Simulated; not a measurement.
# S2Te6Ge3, r2SCAN: a self-consistent calculation at fixed positions

Program: an electronic-structure code (development build), plane waves with its own PAW datasets. The cell is a known structure type with other elements put in, at an estimated volume. It was generated, and needn't be a real material.

## Input

Lengths are in Å, energies in eV and positions fractional. Keys for the starting density, mixing and convergence are left out.

```yaml
crystal:
  lattice:
    - [2.053393, 3.556574, 0.0]
    - [-2.053393, 3.556574, 0.0]
    - [0.0, -2.37105, 19.83483]
  atoms:
    - { symbol: S, position: [0.0, 0.0, 0.0] }
    - { symbol: Te, position: [0.088, 0.088, 0.264] }
    - { symbol: Te, position: [0.362, 0.362, 0.086] }
    - { symbol: Te, position: [0.637, 0.637, 0.911] }
    - { symbol: S, position: [0.275, 0.275, 0.825] }
    - { symbol: Te, position: [0.912, 0.912, 0.736] }
    - { symbol: Te, position: [0.812, 0.812, 0.436] }
    - { symbol: Ge, position: [0.725, 0.725, 0.175] }
    - { symbol: Ge, position: [0.45, 0.45, 0.35] }
    - { symbol: Te, position: [0.188, 0.188, 0.564] }
    - { symbol: Ge, position: [0.55, 0.55, 0.65] }
kpoints:
  mp_grid: { grid: [5, 5, 1], shift: [0.0, 0.0, 0.5] }
magnetization:
  spin_polarized: false
scf:
  occupations: { method: fermi_dirac }
  lower_state_search: "off"
hamiltonian:
  pseudopotentials: { kind: paw }
  xc: r2scan
basis:
  ecutwfc: 500
```

## Result

- Free energy: -56687.5307 eV per cell, -5153.4119 eV per atom (its zero depends on the PAW datasets)
- Energy extrapolated to zero smearing: -56687.4262 eV per cell
- Valence electrons: 150
- k-points at the start of the run: 9
- Spin: not polarised

Electrons near each atom are the smooth valence density's integral over a sphere (radii in Å: S 1.32, Te 1.40, Ge 1.40). The spheres may overlap, only waves up to 11 Å⁻¹ are summed, and the values aren't ionic charges.

| Atom | Electrons |
|---|---|
| S 1 | 5.07 |
| Te 2 | 14.05 |
| Te 3 | 13.98 |
| Te 4 | 13.83 |
| S 5 | 5.07 |
| Te 6 | 13.97 |
| Te 7 | 13.99 |
| Ge 8 | 12.64 |
| Ge 9 | 12.67 |
| Te 10 | 13.97 |
| Ge 11 | 12.67 |

Long-wave Fourier components of the smooth valence density, as its integral over the cell times exp(-iG·r), in electrons:

| h k l | d, Å | Re | Im |
|---|---|---|---|
| 0 0 1 | 19.835 | -6.35 | -6.84 |
| 0 0 2 | 9.917 | -8.92 | -6.11 |
| 0 0 3 | 6.612 | 6.77 | 1.07 |
| 0 0 4 | 4.959 | -11.8 | 6.52 |
| 0 0 5 | 3.967 | -6.96 | 4.13 |
| 0 1 0 | 3.550 | -6.35 | 7.02 |
| 1 0 0 | 3.550 | -6.35 | 7.02 |
| 1 1 -1 | 3.550 | -6.37 | -7.03 |
| 0 1 -1 | 3.531 | -1.78 | 2.21 |
| 1 0 -1 | 3.531 | -1.78 | 2.21 |
| 1 1 0 | 3.531 | -1.78 | -2.21 |
| 0 1 1 | 3.459 | -11.6 | 3.92 |
| 1 0 1 | 3.459 | -11.6 | 3.92 |
| 1 1 -2 | 3.459 | -11.6 | -3.94 |

This state isn't known to be the ground state.
